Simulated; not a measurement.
# AgMn3N, PBE: a self-consistent calculation at fixed positions

Program: an electronic-structure code (development build), plane waves with its own PAW datasets. The cell is a known structure type with other elements put in, at an estimated volume. It was generated, and needn't be a real material.

## Input

Lengths are in Å, energies in eV and positions fractional. Keys for the starting density, mixing and convergence are left out.

```yaml
crystal:
  lattice:
    - [3.900692, 0.0, 0.0]
    - [0.0, 3.900692, 0.0]
    - [0.0, 0.0, 3.900692]
  atoms:
    - { symbol: Ag, position: [0.0, 0.0, 0.0] }
    - { symbol: Mn, position: [0.0, 0.5, 0.5] }
    - { symbol: Mn, position: [0.5, 0.0, 0.5] }
    - { symbol: Mn, position: [0.5, 0.5, 0.0] }
    - { symbol: "N", position: [0.5, 0.5, 0.5] }
kpoints:
  mp_grid: { grid: [5, 5, 5], shift: [0.0, 0.0, 0.0] }
magnetization:
  spin_polarized: false
scf:
  occupations: { method: gaussian, width: 0.0409 }
  lower_state_search: "off"
hamiltonian:
  pseudopotentials: { kind: paw }
  xc: pbe
basis:
  ecutwfc: 420
```

## Result

- Free energy: -19670.2426 eV per cell, -3934.0485 eV per atom (its zero depends on the PAW datasets)
- Energy extrapolated to zero smearing: -19670.2408 eV per cell
- Valence electrons: 69
- k-points at the start of the run: 10
- Spin: not polarised

Electrons near each atom are the smooth valence density's integral over a sphere (radii in Å: Ag 1.40, Mn 1.40, N 1.02). The spheres may overlap, only waves up to 11 Å⁻¹ are summed, and the values aren't ionic charges.

| Atom | Electrons |
|---|---|
| Ag 1 | 18.31 |
| Mn 2 | 14.96 |
| Mn 3 | 14.96 |
| Mn 4 | 14.96 |
| N 5 | 5.15 |

Long-wave Fourier components of the smooth valence density, as its integral over the cell times exp(-iG·r), in electrons:

| h k l | d, Å | Re | Im |
|---|---|---|---|
| 0 0 1 | 3.901 | -1.02 | 0.00 |
| 0 1 0 | 3.901 | -1.02 | 0.00 |
| 1 0 0 | 3.901 | -1.02 | 0.00 |
| 0 1 1 | 2.758 | 5.03 | 0.00 |
| 0 1 -1 | 2.758 | 5.03 | 0.00 |
| 1 0 1 | 2.758 | 5.03 | 0.00 |
| 1 0 -1 | 2.758 | 5.03 | 0.00 |
| 1 1 0 | 2.758 | 5.03 | 0.00 |
| 1 -1 0 | 2.758 | 5.03 | 0.00 |
| 1 1 1 | 2.252 | 32.2 | 0.00 |
| 1 1 -1 | 2.252 | 32.2 | 0.00 |
| 1 -1 1 | 2.252 | 32.2 | 0.00 |
| 1 -1 -1 | 2.252 | 32.2 | 0.00 |
| 0 0 2 | 1.950 | 31.8 | 0.00 |

This state isn't known to be the ground state.
